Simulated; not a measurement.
# Tb2O4, PBE +U: a self-consistent calculation at fixed positions

Program: an electronic-structure code (development build), plane waves with its own PAW datasets. The cell is a known structure type with other elements put in, at an estimated volume. It was generated, and needn't be a real material.

## Input

Lengths are in Å, energies in eV and positions fractional. Keys for the starting density, mixing and convergence are left out.

```yaml
crystal:
  lattice:
    - [2.53933495, 2.53933495, 0.0]
    - [-2.53933495, 2.53933495, 0.0]
    - [0.0, 0.0, 5.07866991]
  atoms:
    - { symbol: Tb, position: [0.0, 0.0, 0.0], spin: 7.0 }
    - { symbol: Tb, position: [0.5, 0.5, 0.5], spin: -7.0 }
    - { symbol: O, position: [0.5, 0.0, 0.25] }
    - { symbol: O, position: [0.0, 0.5, 0.75] }
    - { symbol: O, position: [0.5, 0.0, 0.75] }
    - { symbol: O, position: [0.0, 0.5, 0.25] }
kpoints:
  mp_grid: { grid: [5, 5, 4], shift: [0.5, 0.5, 0.5] }
magnetization:
  spin_polarized: true
scf:
  occupations: { method: gaussian, width: 0.0371 }
hamiltonian:
  pseudopotentials: { kind: paw }
  xc: pbe
  hubbard:
    projectors: all-electron-ortho-atomic
    sites: [{ species: Tb, l: f, u_eff: 5.56 }]
basis:
  ecutwfc: 420
```

## Result

- Free energy: -22161.3964 eV per cell, -3693.5661 eV per atom (its zero depends on the PAW datasets)
- Energy extrapolated to zero smearing: -22161.3964 eV per cell
- Valence electrons: 62
- k-points at the start of the run: 12
- Spin: collinear
- Total spin moment of the cell: about 0.0 μB

Electrons near each atom are the smooth valence density's integral over a sphere (radii in Å: Tb 1.40, O 0.95). The spheres may overlap, only waves up to 11 Å⁻¹ are summed, and the values aren't ionic charges. The spin moments are the program's own, from other spheres that don't overlap.

| Atom | Electrons | Spin moment, μB |
|---|---|---|
| Tb 1 | 17.13 | 6.45 |
| Tb 2 | 17.13 | -6.45 |
| O 3 | 5.81 | 0.00 |
| O 4 | 5.81 | 0.00 |
| O 5 | 5.81 | 0.00 |
| O 6 | 5.81 | 0.00 |

Long-wave Fourier components of the smooth valence density, as its integral over the cell times exp(-iG·r), in electrons:

| h k l | d, Å | Re | Im |
|---|---|---|---|
| 0 1 1 | 2.932 | 22.4 | 0.00 |
| 0 1 -1 | 2.932 | 22.4 | 0.00 |
| 1 0 1 | 2.932 | 22.4 | 0.00 |
| 1 0 -1 | 2.932 | 22.4 | 0.00 |
| 0 0 2 | 2.539 | 3.50 | 0.00 |
| 1 1 0 | 2.539 | 3.51 | 0.00 |
| 1 -1 0 | 2.539 | 3.51 | 0.00 |
| 1 1 2 | 1.796 | 23.0 | 0.00 |
| 1 1 -2 | 1.796 | 23.0 | 0.00 |
| 1 -1 2 | 1.796 | 23.0 | 0.00 |
| 1 -1 -2 | 1.796 | 23.0 | 0.00 |
| 0 2 0 | 1.796 | 23.0 | 0.00 |
| 2 0 0 | 1.796 | 23.0 | 0.00 |
| 0 1 3 | 1.531 | 9.29 | 0.00 |

This state isn't known to be the ground state. An open f shell has many self-consistent states, and a run often ends in a higher one.
